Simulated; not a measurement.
# Mn2S2, a composed functional: a self-consistent calculation at fixed positions

Program: an electronic-structure code (development build), plane waves with its own PAW datasets. The cell is a known structure type with other elements put in, then strained and with its atoms displaced. It was generated, and needn't be a real material.

## Input

Lengths are in Å, energies in eV and positions fractional. Keys for the starting density, mixing and convergence are left out.

```yaml
crystal:
  lattice:
    - [3.716452, 0.054215, 0.03174]
    - [-1.811274, 3.090697, 0.037094]
    - [0.052002, 0.100197, 5.901897]
  atoms:
    - { symbol: Mn, position: [0.26977, 0.646431, 0.045243], spin: 4.5 }
    - { symbol: Mn, position: [0.632848, 0.325823, 0.460999], spin: -4.5 }
    - { symbol: S, position: [0.341507, 0.632726, 0.369501], spin: 0.0 }
    - { symbol: S, position: [0.667664, 0.307799, 0.897861], spin: 0.0 }
kpoints:
  mp_grid: { grid: [6, 6, 3], shift: [0, 0, 0] }
magnetization:
  spin_polarized: true
scf:
  occupations: { method: fermi_dirac, width: 0.016 }
hamiltonian:
  pseudopotentials: { kind: paw }
  xc:
    exchange: pbe
    correlation: pbe
    exx: { coeff: 0.17, omega: 0.195 }
basis:
  ecutwfc: 420
```

## Result

- Free energy: -9602.0601 eV per cell, -2400.5150 eV per atom (its zero depends on the PAW datasets)
- Energy extrapolated to zero smearing: -9602.0601 eV per cell
- Valence electrons: 42
- k-points at the start of the run: 56
- Spin: collinear
- Total spin moment of the cell: about 0.0 μB

Electrons near each atom are the smooth valence density's integral over a sphere (radii in Å: Mn 1.40, S 1.32). The spheres may overlap, only waves up to 11 Å⁻¹ are summed, and the values aren't ionic charges. The spin moments are the program's own, from other spheres that don't overlap.

| Atom | Electrons | Spin moment, μB |
|---|---|---|
| Mn 1 | 15.09 | 3.37 |
| Mn 2 | 14.77 | -3.52 |
| S 3 | 6.34 | -0.03 |
| S 4 | 5.65 | 0.07 |

Long-wave Fourier components of the smooth valence density, as its integral over the cell times exp(-iG·r), in electrons:

| h k l | d, Å | Re | Im |
|---|---|---|---|
| 0 0 1 | 5.899 | 0.51 | -7.60 |
| 1 0 0 | 3.233 | -11.8 | -2.64 |
| 1 -1 0 | 3.151 | -13.9 | -1.88 |
| 0 1 0 | 3.115 | -14.2 | -1.51 |
| 0 0 2 | 2.949 | 18.2 | 4.40 |
| 1 0 1 | 2.874 | 1.49 | -11.4 |
| 1 0 -1 | 2.797 | 8.96 | -15.8 |
| 0 1 1 | 2.794 | 1.79 | 16.6 |
| 1 -1 -1 | 2.782 | -6.69 | 10.2 |
| 1 -1 1 | 2.776 | -1.80 | 15.0 |
| 0 1 -1 | 2.717 | -3.44 | 9.60 |
| 1 0 2 | 2.214 | -13.3 | -4.42 |
| 0 1 2 | 2.179 | -0.43 | -1.67 |
| 1 -1 -2 | 2.156 | -14.0 | -3.16 |

This state isn't known to be the ground state.
